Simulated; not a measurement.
# Sr2F2Cl2, PBE: a self-consistent calculation at fixed positions

Program: an electronic-structure code (development build), plane waves with its own PAW datasets. The cell is strained, with displaced atoms. It was generated, and needn't be a real material.

## Input

Lengths are in Å, energies in eV and positions fractional. Keys for the starting density, mixing and convergence are left out.

```yaml
crystal:
  lattice:
    - [4.189402, -0.043535, -0.020572]
    - [-0.043535, 4.018583, 0.004049]
    - [-0.034693, 0.006829, 6.75222]
  atoms:
    - { symbol: Sr, position: [0.222118, 0.260487, 0.198347] }
    - { symbol: Sr, position: [0.760965, 0.775729, 0.777601] }
    - { symbol: F, position: [0.742594, 0.271106, 0.994051] }
    - { symbol: F, position: [0.238101, 0.756387, 0.015847] }
    - { symbol: Cl, position: [0.250519, 0.268484, 0.630784] }
    - { symbol: Cl, position: [0.768102, 0.768579, 0.358444] }
kpoints:
  mp_grid: { grid: [4, 5, 3], shift: [0.0, 0.0, 0.5] }
magnetization:
  spin_polarized: false
scf:
  occupations: { method: fermi_dirac }
  lower_state_search: "off"
hamiltonian:
  pseudopotentials: { kind: paw }
  xc: pbe
basis:
  ecutwfc: 420
```

## Result

- Free energy: -10877.7921 eV per cell, -1812.9654 eV per atom (its zero depends on the PAW datasets)
- Energy extrapolated to zero smearing: -10877.7921 eV per cell
- Valence electrons: 48
- k-points at the start of the run: 31
- Spin: not polarised

Electrons near each atom are the smooth valence density's integral over a sphere (radii in Å: Sr 1.40, F 0.96, Cl 1.28). The spheres may overlap, only waves up to 11 Å⁻¹ are summed, and the values aren't ionic charges.

| Atom | Electrons |
|---|---|
| Sr 1 | 8.09 |
| Sr 2 | 8.03 |
| F 3 | 6.73 |
| F 4 | 6.74 |
| Cl 5 | 6.28 |
| Cl 6 | 6.29 |

Long-wave Fourier components of the smooth valence density, as its integral over the cell times exp(-iG·r), in electrons:

| h k l | d, Å | Re | Im |
|---|---|---|---|
| 0 0 1 | 6.752 | 9.39 | -0.43 |
| 1 0 0 | 4.189 | 2.29 | 0.06 |
| 0 1 0 | 4.018 | 0.02 | -0.02 |
| 1 0 -1 | 3.575 | 5.14 | 0.48 |
| 1 0 1 | 3.543 | -4.64 | -1.53 |
| 0 1 1 | 3.456 | -3.70 | -0.18 |
| 0 1 -1 | 3.450 | 2.70 | -0.97 |
| 0 0 2 | 3.376 | 1.29 | -2.20 |
| 1 -1 0 | 2.931 | 4.99 | 0.30 |
| 1 1 0 | 2.869 | -4.47 | 1.42 |
| 1 -1 -1 | 2.697 | -12.5 | -1.80 |
| 1 -1 1 | 2.680 | -11.9 | -0.96 |
| 1 1 -1 | 2.646 | 13.1 | -0.60 |
| 1 0 -2 | 2.641 | 10.0 | -0.79 |

This state isn't known to be the ground state.
